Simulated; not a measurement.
# Te4Sc4, a composed functional: a self-consistent calculation at fixed positions

Program: an electronic-structure code (development build), plane waves with its own PAW datasets. The cell matches entry 2018282 of the Crystallography Open Database, at 0.984 times its volume per atom.

## Input

Lengths are in Å, energies in eV and positions fractional. Keys for the starting density, mixing and convergence are left out.

```yaml
crystal:
  lattice:
    - [4.07480962, 0.0, 0.0]
    - [-2.03740481, 3.52888917, 0.0]
    - [0.0, 0.0, 13.52865836]
  atoms:
    - { symbol: Te, position: [0.3333, 0.6667, 0.25] }
    - { symbol: Te, position: [0.6666, 0.3333, 0.75] }
    - { symbol: Te, position: [0.0, 0.0, 0.0] }
    - { symbol: Te, position: [0.0, 0.0, 0.5] }
    - { symbol: Sc, position: [0.3333, 0.6667, 0.6183] }
    - { symbol: Sc, position: [0.6666, 0.3333, 0.1183] }
    - { symbol: Sc, position: [0.3333, 0.6667, 0.8817] }
    - { symbol: Sc, position: [0.6667, 0.3334, 0.3817] }
kpoints:
  mp_grid: { grid: [5, 5, 2], shift: [0.0, 0.0, 0.0] }
magnetization:
  spin_polarized: false
scf:
  occupations: { method: cold, width: 0.1481 }
  lower_state_search: "off"
hamiltonian:
  pseudopotentials: { kind: paw }
  xc:
    exchange: { pbe: { weight: 1.0, kappa: 0.461, mu: 0.277 } }
    correlation: lda
basis:
  ecutwfc: 420
```

## Result

- Free energy: -36955.8416 eV per cell, -4619.4802 eV per atom (its zero depends on the PAW datasets)
- Energy extrapolated to zero smearing: -36955.8469 eV per cell
- Valence electrons: 108
- k-points at the start of the run: 26
- Spin: not polarised

Electrons near each atom are the smooth valence density's integral over a sphere (radii in Å: Te 1.40, Sc 1.40). The spheres may overlap, only waves up to 11 Å⁻¹ are summed, and the values aren't ionic charges.

| Atom | Electrons |
|---|---|
| Te 1 | 14.37 |
| Te 2 | 14.37 |
| Te 3 | 14.46 |
| Te 4 | 14.46 |
| Sc 5 | 9.65 |
| Sc 6 | 9.65 |
| Sc 7 | 9.65 |
| Sc 8 | 9.65 |

Long-wave Fourier components of the smooth valence density, as its integral over the cell times exp(-iG·r), in electrons:

| h k l | d, Å | Re | Im |
|---|---|---|---|
| 0 0 2 | 6.764 | 3.19 | 0.00 |
| 0 1 0 | 3.529 | -3.65 | 0.00 |
| 1 0 0 | 3.529 | -3.66 | -0.01 |
| 1 -1 0 | 3.529 | -3.66 | -0.01 |
| 0 1 1 | 3.415 | 1.69 | 0.00 |
| 0 1 -1 | 3.415 | -1.69 | 0.00 |
| 1 0 1 | 3.415 | -1.69 | 0.00 |
| 1 0 -1 | 3.415 | 1.69 | 0.00 |
| 1 -1 1 | 3.415 | 1.69 | 0.00 |
| 1 -1 -1 | 3.415 | -1.69 | 0.00 |
| 0 0 4 | 3.382 | 14.3 | 0.00 |
| 0 1 2 | 3.129 | 28.3 | 0.00 |
| 0 1 -2 | 3.129 | 28.3 | 0.00 |
| 1 0 2 | 3.129 | 28.3 | 0.01 |

This state isn't known to be the ground state.
